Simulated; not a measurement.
# Pr2Se2, r2SCAN +U with spin-orbit coupling: a self-consistent calculation at fixed positions

Program: an electronic-structure code (development build), plane waves with its own PAW datasets. The cell is a known structure type with other elements put in, at an estimated volume. It was generated, and needn't be a real material.

## Input

Lengths are in Å, energies in eV and positions fractional. Keys for the starting density, mixing and convergence are left out.

```yaml
crystal:
  lattice:
    - [3.001565, 6.00313, 3.001565]
    - [3.001565, 0.0, 3.001565]
    - [-3.001565, 0.0, 3.001565]
  atoms:
    - { symbol: Pr, position: [0.0, 0.0, 0.0], spin: 2, spin_axis: [0.40825, 0.8165, 0.40825] }
    - { symbol: Pr, position: [0.5, 0.0, 0.5], spin: 2, spin_axis: [0.40825, 0.8165, 0.40825] }
    - { symbol: Se, position: [0.0, 0.5, 0.5] }
    - { symbol: Se, position: [0.5, 0.5, 0.0] }
kpoints:
  mp_grid: { grid: [3, 5, 4], shift: [0.0, 0.0, 0.5] }
magnetization:
  noncollinear: true
  spin_orbit: true
scf:
  occupations: { method: fermi_dirac, width: 0.1116 }
hamiltonian:
  pseudopotentials: { kind: paw_fr }
  xc: r2scan
  hubbard:
    projectors: all-electron-ortho-atomic
    sites: [{ species: Pr, l: f, u_eff: 3.24 }]
basis:
  ecutwfc: 500
```

## Result

- Free energy: -24824.6163 eV per cell, -6206.1541 eV per atom (its zero depends on the PAW datasets)
- Energy extrapolated to zero smearing: -24824.5386 eV per cell
- Valence electrons: 58
- k-points at the start of the run: 60 (the crystal's symmetry wasn't imposed)
- Spin: spinor wavefunctions
- Total spin moment of the cell: about (2.0, 4.0, 2.0) μB

Electrons near each atom are the smooth valence density's integral over a sphere (radii in Å: Pr 1.40, Se 1.40). The spheres may overlap, only waves up to 11 Å⁻¹ are summed, and the values aren't ionic charges. The spin moments are the program's own, under a smooth weight round each atom that overlaps its neighbours', so an atom can show some of a neighbour's spin and they needn't add up to the total.

| Atom | Electrons | Spin moment (x, y, z), μB |
|---|---|---|
| Pr 1 | 10.43 | 0.86, 1.71, 0.86 |
| Pr 2 | 10.43 | 0.86, 1.71, 0.86 |
| Se 3 | 15.26 | -0.01, -0.01, -0.01 |
| Se 4 | 15.26 | -0.01, -0.01, -0.01 |

Eigenvalues of the Hubbard occupation matrices (spin and orbital together):

- Pr 1 4f: 0.00 0.00 0.00 0.00 0.00 0.01 0.01 0.01 0.01 0.01 0.01 0.27 0.99 0.99
- Pr 2 4f: 0.00 0.00 0.00 0.00 0.00 0.01 0.01 0.01 0.01 0.01 0.01 0.27 0.99 0.99

Long-wave Fourier components of the smooth valence density, as its integral over the cell times exp(-iG·r), in electrons:

| h k l | d, Å | Re | Im |
|---|---|---|---|
| 0 1 0 | 3.466 | -10.4 | 0.00 |
| 1 0 1 | 3.466 | -10.4 | 0.00 |
| 1 0 -1 | 3.466 | -10.4 | 0.00 |
| 2 1 0 | 3.466 | -10.4 | 0.00 |
| 1 1 1 | 3.002 | 33.2 | 0.00 |
| 1 1 -1 | 3.002 | 33.2 | 0.00 |
| 2 0 0 | 3.002 | 33.2 | 0.00 |
| 2 0 1 | 2.451 | -0.04 | 0.00 |
| 2 0 -1 | 2.451 | 0.04 | 0.00 |
| 0 0 2 | 2.122 | 22.3 | 0.00 |
| 1 -1 1 | 2.122 | 22.3 | 0.00 |
| 1 -1 -1 | 2.122 | 22.3 | 0.00 |
| 2 2 0 | 2.122 | 22.4 | 0.00 |
| 3 1 1 | 2.122 | 22.3 | 0.00 |

This state isn't known to be the ground state. An open f shell has many self-consistent states, and a run often ends in a higher one.
